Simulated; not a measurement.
# CP2O6, PBE: a self-consistent calculation at fixed positions

Program: an electronic-structure code (development build), plane waves with its own PAW datasets. The cell is a known structure type with other elements put in, at an estimated volume. It was generated, and needn't be a real material.

## Input

Lengths are in Å, energies in eV and positions fractional. Keys for the starting density, mixing and convergence are left out.

```yaml
crystal:
  lattice:
    - [4.468022, 0.0, 0.0]
    - [-2.234011, 3.869422, 0.0]
    - [0.0, 0.0, 4.504215]
  atoms:
    - { symbol: C, position: [0.0, 0.0, 0.0] }
    - { symbol: P, position: [0.33333, 0.66667, 0.5] }
    - { symbol: P, position: [0.66667, 0.33333, 0.5] }
    - { symbol: O, position: [0.6243, 0.0, 0.2913] }
    - { symbol: O, position: [0.0, 0.6243, 0.2913] }
    - { symbol: O, position: [0.3757, 0.3757, 0.2913] }
    - { symbol: O, position: [0.0, 0.3757, 0.7087] }
    - { symbol: O, position: [0.3757, 0.0, 0.7087] }
    - { symbol: O, position: [0.6243, 0.6243, 0.7087] }
kpoints:
  mp_grid: { grid: [5, 5, 4], shift: [0.0, 0.0, 0.5] }
magnetization:
  spin_polarized: false
scf:
  occupations: { method: fermi_dirac }
  lower_state_search: "off"
hamiltonian:
  pseudopotentials: { kind: paw }
  xc: pbe
basis:
  ecutwfc: 420
```

## Result

- Free energy: -5159.2694 eV per cell, -573.2522 eV per atom (its zero depends on the PAW datasets)
- Energy extrapolated to zero smearing: -5159.2694 eV per cell
- Valence electrons: 50
- k-points at the start of the run: 14
- Spin: not polarised

Electrons near each atom are the smooth valence density's integral over a sphere (radii in Å: C 1.06, P 1.39, O 0.95). The spheres may overlap, only waves up to 11 Å⁻¹ are summed, and the values aren't ionic charges.

| Atom | Electrons |
|---|---|
| C 1 | 2.79 |
| P 2 | 9.08 |
| P 3 | 9.08 |
| O 4 | 5.91 |
| O 5 | 5.91 |
| O 6 | 5.91 |
| O 7 | 5.91 |
| O 8 | 5.91 |
| O 9 | 5.91 |

Long-wave Fourier components of the smooth valence density, as its integral over the cell times exp(-iG·r), in electrons:

| h k l | d, Å | Re | Im |
|---|---|---|---|
| 0 0 1 | 4.504 | -11.0 | 0.00 |
| 0 1 0 | 3.869 | -4.05 | 0.00 |
| 1 0 0 | 3.869 | -4.05 | 0.00 |
| 1 -1 0 | 3.869 | -4.05 | 0.00 |
| 0 1 1 | 2.935 | 4.25 | 0.00 |
| 0 1 -1 | 2.935 | 4.25 | 0.00 |
| 1 0 1 | 2.935 | 4.25 | 0.00 |
| 1 0 -1 | 2.935 | 4.25 | 0.00 |
| 1 -1 1 | 2.935 | 4.25 | 0.00 |
| 1 -1 -1 | 2.935 | 4.25 | 0.00 |
| 0 0 2 | 2.252 | -15.5 | 0.00 |
| 1 1 0 | 2.234 | -7.39 | 0.00 |
| 1 -2 0 | 2.234 | -7.39 | 0.00 |
| 2 -1 0 | 2.234 | -7.39 | 0.00 |

This state isn't known to be the ground state.
